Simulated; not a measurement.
# Co2Br3Re, a composed functional: a self-consistent calculation at fixed positions

Program: an electronic-structure code (development build), plane waves with its own PAW datasets. The cell is a crystal's, with a point defect. It was generated, and needn't be a real material.

## Input

Lengths are in Å, energies in eV and positions fractional. Keys for the starting density, mixing and convergence are left out.

```yaml
crystal:
  lattice:
    - [5.491394, 3.103851, 0.000826]
    - [-1.847632, 3.133586, 0.020177]
    - [1.80587, 3.148029, 6.109309]
  atoms:
    - { symbol: Co, position: [0.986616, 0.024464, 0.021305] }
    - { symbol: Co, position: [0.479635, 0.472798, 0.004701] }
    - { symbol: Br, position: [0.03674, 0.360559, 0.254009] }
    - { symbol: Br, position: [0.561712, 0.865806, 0.248553] }
    - { symbol: Br, position: [0.439885, 0.087268, 0.771399] }
    - { symbol: Re, position: [0.976494, 0.636957, 0.73426] }
kpoints:
  mp_grid: { grid: [3, 5, 3], shift: [0.5, 0.5, 0.0] }
magnetization:
  spin_polarized: false
scf:
  occupations: { method: fermi_dirac }
  lower_state_search: "off"
hamiltonian:
  pseudopotentials: { kind: paw }
  xc: { exchange: r2scan, correlation: pbesol }
basis:
  ecutwfc: 500
```

## Result

- Free energy: -29556.4624 eV per cell, -4926.0771 eV per atom (its zero depends on the PAW datasets)
- Energy extrapolated to zero smearing: -29556.2952 eV per cell
- Valence electrons: 70
- k-points at the start of the run: 23
- Spin: not polarised

Electrons near each atom are the smooth valence density's integral over a sphere (radii in Å: Co 1.39, Br 1.40, Re 1.40). The spheres may overlap, only waves up to 11 Å⁻¹ are summed, and the values aren't ionic charges.

| Atom | Electrons |
|---|---|
| Co 1 | 16.49 |
| Co 2 | 16.27 |
| Br 3 | 6.18 |
| Br 4 | 6.12 |
| Br 5 | 6.11 |
| Re 6 | 13.10 |

Long-wave Fourier components of the smooth valence density, as its integral over the cell times exp(-iG·r), in electrons:

| h k l | d, Å | Re | Im |
|---|---|---|---|
| 0 0 1 | 6.098 | 30.5 | 4.46 |
| 1 0 1 | 5.603 | -0.96 | 4.33 |
| 1 0 0 | 5.601 | 7.56 | 0.08 |
| 0 1 1 | 3.496 | -4.71 | -9.68 |
| 0 1 0 | 3.475 | -3.04 | 0.73 |
| 1 0 2 | 3.418 | -5.63 | -6.17 |
| 1 0 -1 | 3.417 | -1.73 | -5.21 |
| 1 -1 0 | 3.176 | 16.5 | -1.55 |
| 2 0 1 | 3.153 | 16.7 | 8.88 |
| 1 1 1 | 3.126 | 16.0 | -3.85 |
| 0 0 2 | 3.049 | 7.99 | -4.47 |
| 1 -1 -1 | 2.828 | 10.5 | 8.08 |
| 1 -1 1 | 2.806 | 37.3 | -2.83 |
| 2 0 2 | 2.802 | 11.0 | -0.49 |

This state isn't known to be the ground state.
